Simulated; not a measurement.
# Lu2B4Co6, PBE: a self-consistent calculation at fixed positions

Program: an electronic-structure code (development build), plane waves with its own PAW datasets. The cell is strained, with displaced atoms. It was generated, and needn't be a real material.

## Input

Lengths are in Å, energies in eV and positions fractional. Keys for the starting density, mixing and convergence are left out.

```yaml
crystal:
  lattice:
    - [5.081438, 0.101298, -0.036368]
    - [-2.47525, 4.239836, 3.034841]
    - [2.430735, -4.173145, 2.904103]
  atoms:
    - { symbol: Lu, position: [0.01055, 0.991739, 0.979586] }
    - { symbol: Lu, position: [0.996803, 0.497128, 0.489161] }
    - { symbol: B, position: [0.321147, 0.822804, 0.167216] }
    - { symbol: B, position: [0.331531, 0.344743, 0.646133] }
    - { symbol: B, position: [0.694673, 0.672812, 0.333101] }
    - { symbol: B, position: [0.675793, 0.191869, 0.831808] }
    - { symbol: Co, position: [0.496925, 0.242586, 0.25464] }
    - { symbol: Co, position: [0.510073, 0.738493, 0.730695] }
    - { symbol: Co, position: [0.487132, 0.499218, 0.025975] }
    - { symbol: Co, position: [0.524465, 0.00331, 0.496763] }
    - { symbol: Co, position: [0.011066, 0.513645, 0.997197] }
    - { symbol: Co, position: [0.015339, 0.001425, 0.498232] }
kpoints:
  mp_grid: { grid: [4, 4, 4], shift: [0.0, 0.0, 0.5] }
magnetization:
  spin_polarized: false
scf:
  occupations: { method: fermi_dirac }
  lower_state_search: "off"
hamiltonian:
  pseudopotentials: { kind: paw }
  xc: pbe
basis:
  ecutwfc: 420
```

## Result

- Free energy: -60850.9927 eV per cell, -5070.9161 eV per atom (its zero depends on the PAW datasets)
- Energy extrapolated to zero smearing: -60850.8782 eV per cell
- Valence electrons: 164
- k-points at the start of the run: 32
- Spin: not polarised

Electrons near each atom are the smooth valence density's integral over a sphere (radii in Å: Lu 1.40, B 1.15, Co 1.39). The spheres may overlap, only waves up to 11 Å⁻¹ are summed, and the values aren't ionic charges.

| Atom | Electrons |
|---|---|
| Lu 1 | 23.02 |
| Lu 2 | 23.08 |
| B 3 | 3.10 |
| B 4 | 3.17 |
| B 5 | 3.18 |
| B 6 | 3.05 |
| Co 7 | 17.51 |
| Co 8 | 17.45 |
| Co 9 | 17.40 |
| Co 10 | 17.38 |
| Co 11 | 17.50 |
| Co 12 | 17.46 |

Long-wave Fourier components of the smooth valence density, as its integral over the cell times exp(-iG·r), in electrons:

| h k l | d, Å | Re | Im |
|---|---|---|---|
| 0 1 0 | 4.922 | -0.90 | 1.52 |
| 0 0 1 | 4.818 | -2.86 | -1.65 |
| 1 0 0 | 4.441 | 8.33 | -1.56 |
| 1 -1 1 | 4.284 | 7.01 | 0.15 |
| 0 1 -1 | 4.254 | 7.57 | -1.88 |
| 1 -1 0 | 3.889 | 1.41 | -1.32 |
| 1 0 1 | 3.830 | 0.90 | -0.86 |
| 0 1 1 | 2.969 | -35.6 | 4.64 |
| 1 1 0 | 2.913 | -0.26 | 3.08 |
| 1 0 -1 | 2.894 | 2.93 | -7.33 |
| 1 -2 1 | 2.847 | 0.54 | 0.87 |
| 1 -1 2 | 2.784 | 2.69 | -3.28 |
| 0 2 -1 | 2.582 | 0.83 | 0.87 |
| 2 -1 1 | 2.539 | 12.1 | 4.82 |

This state isn't known to be the ground state.
